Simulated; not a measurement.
# HGeSrGa, a composed functional: a self-consistent calculation at fixed positions

Program: an electronic-structure code (development build), plane waves with its own PAW datasets. The cell is strained, with displaced atoms. It was generated, and needn't be a real material.

## Input

Lengths are in Å, energies in eV and positions fractional. Keys for the starting density, mixing and convergence are left out.

```yaml
crystal:
  lattice:
    - [2.120062, 3.676587, 0.008171]
    - [-2.102968, 3.666718, 0.002232]
    - [0.007015, 0.007095, 4.992307]
  atoms:
    - { symbol: H, position: [0.674348, 0.671733, 0.902893] }
    - { symbol: Ge, position: [0.318698, 0.340415, 0.432814] }
    - { symbol: Sr, position: [0.021044, 0.999733, 0.99723] }
    - { symbol: Ga, position: [0.681135, 0.652686, 0.564592] }
kpoints:
  mp_grid: { grid: [3, 3, 3], shift: [0, 0, 0] }
magnetization:
  spin_polarized: false
scf:
  occupations: { method: fermi_dirac, width: 0.0122 }
hamiltonian:
  pseudopotentials: { kind: paw }
  xc: { exchange: pbe, correlation: pbe, exx: { coeff: 0.346 } }
basis:
  ecutwfc: 420
```

## Result

The hybrid ran on the mesh above. Its free energy and density were then corrected to a 5×5×4 mesh, by adding the change that a PBE run showed between the two meshes.

- Free energy: -11645.4879 eV per cell, -2911.3720 eV per atom (its zero depends on the PAW datasets)
- Valence electrons: 38
- k-points at the start of the run: 14
- Spin: not polarised

Electrons near each atom are the smooth valence density's integral over a sphere (radii in Å: H 0.66, Ge 1.40, Sr 1.40, Ga 1.40). The spheres may overlap, only waves up to 11 Å⁻¹ are summed, and the values aren't ionic charges.

| Atom | Electrons |
|---|---|
| H 1 | 0.70 |
| Ge 2 | 13.07 |
| Sr 3 | 8.01 |
| Ga 4 | 12.24 |

Long-wave Fourier components of the smooth valence density, as its integral over the cell times exp(-iG·r), in electrons:

| h k l | d, Å | Re | Im |
|---|---|---|---|
| 0 0 1 | 4.992 | -13.4 | 0.08 |
| 1 1 0 | 3.672 | -5.77 | -0.94 |
| 1 0 0 | 3.668 | -3.53 | -0.80 |
| 0 1 0 | 3.653 | -6.33 | -0.21 |
| 1 1 1 | 2.962 | 19.8 | -1.08 |
| 1 0 1 | 2.962 | 4.15 | 0.43 |
| 1 1 -1 | 2.954 | 6.25 | -1.49 |
| 1 0 -1 | 2.951 | 18.5 | 0.31 |
| 0 1 -1 | 2.950 | 20.3 | 1.15 |
| 0 1 1 | 2.947 | 7.05 | 1.10 |
| 0 0 2 | 2.496 | 15.1 | 1.19 |
| 2 1 0 | 2.122 | 17.8 | -0.37 |
| 1 2 0 | 2.114 | 17.9 | 0.24 |
| 1 -1 0 | 2.111 | 17.7 | -0.61 |

This state isn't known to be the ground state.
